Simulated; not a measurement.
# Tl2Si2W4, PBE: a self-consistent calculation at fixed positions

Program: an electronic-structure code (development build), plane waves with its own PAW datasets. The cell is a known structure type with other elements put in, at an estimated volume. It was generated, and needn't be a real material.

## Input

Lengths are in Å, energies in eV and positions fractional. Keys for the starting density, mixing and convergence are left out.

```yaml
crystal:
  lattice:
    - [0.0, 0.0, 5.830796]
    - [3.658672, -3.658672, 2.915398]
    - [3.658672, 3.658672, -2.915398]
  atoms:
    - { symbol: Tl, position: [0.25, 0.0, 0.0] }
    - { symbol: Tl, position: [0.75, 0.0, 0.0] }
    - { symbol: Si, position: [0.75, 0.5, 0.5] }
    - { symbol: Si, position: [0.25, 0.5, 0.5] }
    - { symbol: W, position: [0.657, 0.5, 0.814] }
    - { symbol: W, position: [0.157, 0.186, 0.5] }
    - { symbol: W, position: [0.343, 0.5, 0.186] }
    - { symbol: W, position: [0.843, 0.814, 0.5] }
kpoints:
  mp_grid: { grid: [4, 4, 4], shift: [0.0, 0.0, 0.0] }
magnetization:
  spin_polarized: false
scf:
  occupations: { method: fermi_dirac }
  lower_state_search: "off"
hamiltonian:
  pseudopotentials: { kind: paw }
  xc: pbe
basis:
  ecutwfc: 420
```

## Result

- Free energy: -65683.7322 eV per cell, -8210.4665 eV per atom (its zero depends on the PAW datasets)
- Energy extrapolated to zero smearing: -65683.5868 eV per cell
- Valence electrons: 90
- k-points at the start of the run: 13
- Spin: not polarised

Electrons near each atom are the smooth valence density's integral over a sphere (radii in Å: Tl 1.40, Si 1.40, W 1.40). The spheres may overlap, only waves up to 11 Å⁻¹ are summed, and the values aren't ionic charges.

| Atom | Electrons |
|---|---|
| Tl 1 | 11.42 |
| Tl 2 | 11.42 |
| Si 3 | 5.16 |
| Si 4 | 5.16 |
| W 5 | 12.56 |
| W 6 | 12.56 |
| W 7 | 12.56 |
| W 8 | 12.56 |

Long-wave Fourier components of the smooth valence density, as its integral over the cell times exp(-iG·r), in electrons:

| h k l | d, Å | Re | Im |
|---|---|---|---|
| 0 0 1 | 5.174 | 1.50 | 0.00 |
| 0 1 0 | 5.174 | 1.50 | 0.00 |
| 0 1 1 | 3.659 | 6.52 | 0.00 |
| 0 1 -1 | 3.659 | 6.52 | 0.00 |
| 2 1 -1 | 2.915 | 12.5 | 0.00 |
| 1 0 1 | 2.854 | -21.2 | 0.00 |
| 1 0 -2 | 2.854 | 21.2 | 0.00 |
| 1 1 1 | 2.854 | 21.2 | 0.00 |
| 1 1 -2 | 2.854 | -21.2 | 0.00 |
| 1 2 0 | 2.854 | -21.2 | 0.00 |
| 1 2 -1 | 2.854 | 21.2 | 0.00 |
| 1 -1 0 | 2.854 | 21.2 | 0.00 |
| 1 -1 -1 | 2.854 | -21.2 | 0.00 |
| 0 0 2 | 2.587 | 16.6 | 0.00 |

This state isn't known to be the ground state.
